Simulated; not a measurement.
# K2Ti2As4, r2SCAN: a self-consistent calculation at fixed positions

Program: an electronic-structure code (development build), plane waves with its own PAW datasets. The cell is disordered. It was generated, and needn't be a real material.

## Input

Lengths are in Å, energies in eV and positions fractional. Keys for the starting density, mixing and convergence are left out.

```yaml
crystal:
  lattice:
    - [4.136185, 1.05944, 4.467533]
    - [0.032635, 6.619352, 0.792911]
    - [-1.974898, 0.771338, 5.729598]
  atoms:
    - { symbol: K, position: [0.429808, 0.30356, 0.943345] }
    - { symbol: K, position: [0.047502, 0.64339, 0.670226] }
    - { symbol: Ti, position: [0.037942, 0.14507, 0.672636] }
    - { symbol: Ti, position: [0.582947, 0.983029, 0.432538] }
    - { symbol: As, position: [0.076897, 0.002321, 0.255832] }
    - { symbol: As, position: [0.525655, 0.806177, 0.078052] }
    - { symbol: As, position: [0.813882, 0.317507, 0.117727] }
    - { symbol: As, position: [0.658447, 0.561655, 0.431466] }
kpoints:
  mp_grid: { grid: [4, 3, 4], shift: [0.0, 0.5, 0.0] }
magnetization:
  spin_polarized: false
scf:
  occupations: { method: fermi_dirac }
  lower_state_search: "off"
hamiltonian:
  pseudopotentials: { kind: paw }
  xc: r2scan
basis:
  ecutwfc: 500
```

## Result

- Free energy: -27550.2133 eV per cell, -3443.7767 eV per atom (its zero depends on the PAW datasets)
- Energy extrapolated to zero smearing: -27550.0801 eV per cell
- Valence electrons: 102
- k-points at the start of the run: 26
- Spin: not polarised

Electrons near each atom are the smooth valence density's integral over a sphere (radii in Å: K 1.40, Ti 1.40, As 1.40). The spheres may overlap, only waves up to 11 Å⁻¹ are summed, and the values aren't ionic charges.

| Atom | Electrons |
|---|---|
| K 1 | 7.93 |
| K 2 | 7.93 |
| Ti 3 | 10.51 |
| Ti 4 | 10.55 |
| As 5 | 14.11 |
| As 6 | 13.94 |
| As 7 | 14.14 |
| As 8 | 14.01 |

Long-wave Fourier components of the smooth valence density, as its integral over the cell times exp(-iG·r), in electrons:

| h k l | d, Å | Re | Im |
|---|---|---|---|
| 0 1 0 | 6.384 | 9.68 | -3.07 |
| 1 0 0 | 5.330 | -2.01 | 16.3 |
| 0 0 1 | 5.303 | -1.66 | -19.9 |
| 1 0 1 | 5.068 | 6.92 | 5.46 |
| 1 1 1 | 4.677 | -16.2 | -11.4 |
| 1 1 0 | 4.487 | 7.58 | -29.7 |
| 0 1 1 | 4.368 | 2.97 | -17.4 |
| 0 1 -1 | 3.841 | -4.81 | 1.19 |
| 1 -1 0 | 3.785 | 5.16 | 1.61 |
| 1 -1 1 | 3.509 | -10.6 | 6.91 |
| 0 2 0 | 3.192 | 3.14 | -0.68 |
| 1 2 1 | 3.138 | 15.1 | -23.4 |
| 1 0 -1 | 3.122 | -16.8 | -9.93 |
| 2 1 1 | 3.023 | 5.32 | -12.5 |

This state isn't known to be the ground state.
